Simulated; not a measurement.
# AgTe, r2SCAN: a self-consistent calculation at fixed positions

Program: an electronic-structure code (development build), plane waves with its own PAW datasets. The cell is a known structure type with other elements put in, at an estimated volume. It was generated, and needn't be a real material.

## Input

Lengths are in Å, energies in eV and positions fractional. Keys for the starting density, mixing and convergence are left out.

```yaml
crystal:
  lattice:
    - [0.0, 2.994122, 2.994122]
    - [2.994122, 0.0, 2.994122]
    - [2.994122, 2.994122, 0.0]
  atoms:
    - { symbol: Ag, position: [0.0, 0.0, 0.0] }
    - { symbol: Te, position: [0.5, 0.5, 0.5] }
kpoints:
  mp_grid: { grid: [5, 5, 5], shift: [0.0, 0.0, 0.0] }
magnetization:
  spin_polarized: false
scf:
  occupations: { method: gaussian, width: 0.0773 }
  lower_state_search: "off"
hamiltonian:
  pseudopotentials: { kind: paw }
  xc: r2scan
basis:
  ecutwfc: 500
```

## Result

- Free energy: -14598.7992 eV per cell, -7299.3996 eV per atom (its zero depends on the PAW datasets)
- Energy extrapolated to zero smearing: -14598.7966 eV per cell
- Valence electrons: 35
- k-points at the start of the run: 10
- Spin: not polarised

Electrons near each atom are the smooth valence density's integral over a sphere (radii in Å: Ag 1.40, Te 1.40). The spheres may overlap, only waves up to 11 Å⁻¹ are summed, and the values aren't ionic charges.

| Atom | Electrons |
|---|---|
| Ag 1 | 17.92 |
| Te 2 | 14.00 |

Long-wave Fourier components of the smooth valence density, as the integral over the cell of the density times exp(-iG·r), in electrons:

| h k l | d, Å | Re | Im |
|---|---|---|---|
| 0 0 1 | 3.457 | 3.34 | 0.00 |
| 0 1 0 | 3.457 | 3.34 | 0.00 |
| 1 0 0 | 3.457 | 3.34 | 0.00 |
| 1 1 1 | 3.457 | 3.34 | 0.00 |
| 0 1 1 | 2.994 | 21.9 | 0.00 |
| 1 0 1 | 2.994 | 21.9 | 0.00 |
| 1 1 0 | 2.994 | 21.9 | 0.00 |
| 0 1 -1 | 2.117 | 15.5 | 0.00 |
| 1 0 -1 | 2.117 | 15.5 | 0.00 |
| 1 1 2 | 2.117 | 15.5 | 0.00 |
| 1 2 1 | 2.117 | 15.5 | 0.00 |
| 1 -1 0 | 2.117 | 15.5 | 0.00 |
| 2 1 1 | 2.117 | 15.5 | 0.00 |
| 0 1 2 | 1.806 | 2.05 | 0.00 |

This state isn't known to be the ground state.
